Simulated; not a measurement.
# Mg6Sb4, r2SCAN0: a self-consistent calculation at fixed positions

Program: an electronic-structure code (development build), plane waves with its own PAW datasets. The cell is a known structure type with other elements put in, at an estimated volume. It was generated, and needn't be a real material.

## Input

Lengths are in Å, energies in eV and positions fractional. Keys for the starting density, mixing and convergence are left out.

```yaml
crystal:
  lattice:
    - [6.496053, 0.0, 0.0]
    - [0.0, 6.496053, 0.0]
    - [0.0, 0.0, 6.496053]
  atoms:
    - { symbol: Mg, position: [0.0, 0.5, 0.5] }
    - { symbol: Mg, position: [0.0, 0.5, 0.0] }
    - { symbol: Mg, position: [0.5, 0.0, 0.5] }
    - { symbol: Mg, position: [0.0, 0.0, 0.5] }
    - { symbol: Mg, position: [0.5, 0.0, 0.0] }
    - { symbol: Mg, position: [0.5, 0.5, 0.0] }
    - { symbol: Sb, position: [0.25, 0.25, 0.25] }
    - { symbol: Sb, position: [0.25, 0.75, 0.75] }
    - { symbol: Sb, position: [0.75, 0.75, 0.25] }
    - { symbol: Sb, position: [0.75, 0.25, 0.75] }
kpoints:
  mp_grid: { grid: [2, 2, 2], shift: [0, 0, 0] }
magnetization:
  spin_polarized: false
scf:
  occupations: { method: fermi_dirac }
hamiltonian:
  pseudopotentials: { kind: paw }
  xc: r2scan0
basis:
  ecutwfc: 500
```

## Result

The hybrid ran on the mesh above. Its free energy and density were then corrected to a 3×3×3 mesh, by adding the change that an r2SCAN run showed between the two meshes.

- Free energy: -37557.7120 eV per cell, -3755.7712 eV per atom (its zero depends on the PAW datasets)
- Valence electrons: 120
- k-points at the start of the run: 4
- Spin: not polarised

Electrons near each atom are the smooth valence density's integral over a sphere (radii in Å: Mg 1.40, Sb 1.40). The spheres may overlap, only waves up to 11 Å⁻¹ are summed, and the values aren't ionic charges.

| Atom | Electrons |
|---|---|
| Mg 1 | 8.90 |
| Mg 2 | 8.90 |
| Mg 3 | 8.90 |
| Mg 4 | 8.90 |
| Mg 5 | 8.90 |
| Mg 6 | 8.90 |
| Sb 7 | 13.35 |
| Sb 8 | 13.35 |
| Sb 9 | 13.35 |
| Sb 10 | 13.35 |

Long-wave Fourier components of the smooth valence density, as its integral over the cell times exp(-iG·r), in electrons:

| h k l | d, Å | Re | Im |
|---|---|---|---|
| 0 1 1 | 4.593 | -16.2 | 0.00 |
| 0 1 -1 | 4.593 | -16.2 | 0.00 |
| 1 0 1 | 4.593 | -16.2 | 0.00 |
| 1 0 -1 | 4.593 | -16.2 | 0.00 |
| 1 1 0 | 4.593 | -16.2 | 0.00 |
| 1 -1 0 | 4.593 | -16.2 | 0.00 |
| 1 1 1 | 3.751 | 0.00 | 42.3 |
| 1 1 -1 | 3.751 | 0.00 | -42.3 |
| 1 -1 1 | 3.751 | 0.00 | -42.3 |
| 1 -1 -1 | 3.751 | 0.00 | 42.3 |
| 0 0 2 | 3.248 | 5.65 | 0.00 |
| 0 2 0 | 3.248 | 5.65 | 0.00 |
| 2 0 0 | 3.248 | 5.65 | 0.00 |
| 1 1 2 | 2.652 | -13.3 | 0.00 |

This state isn't known to be the ground state.
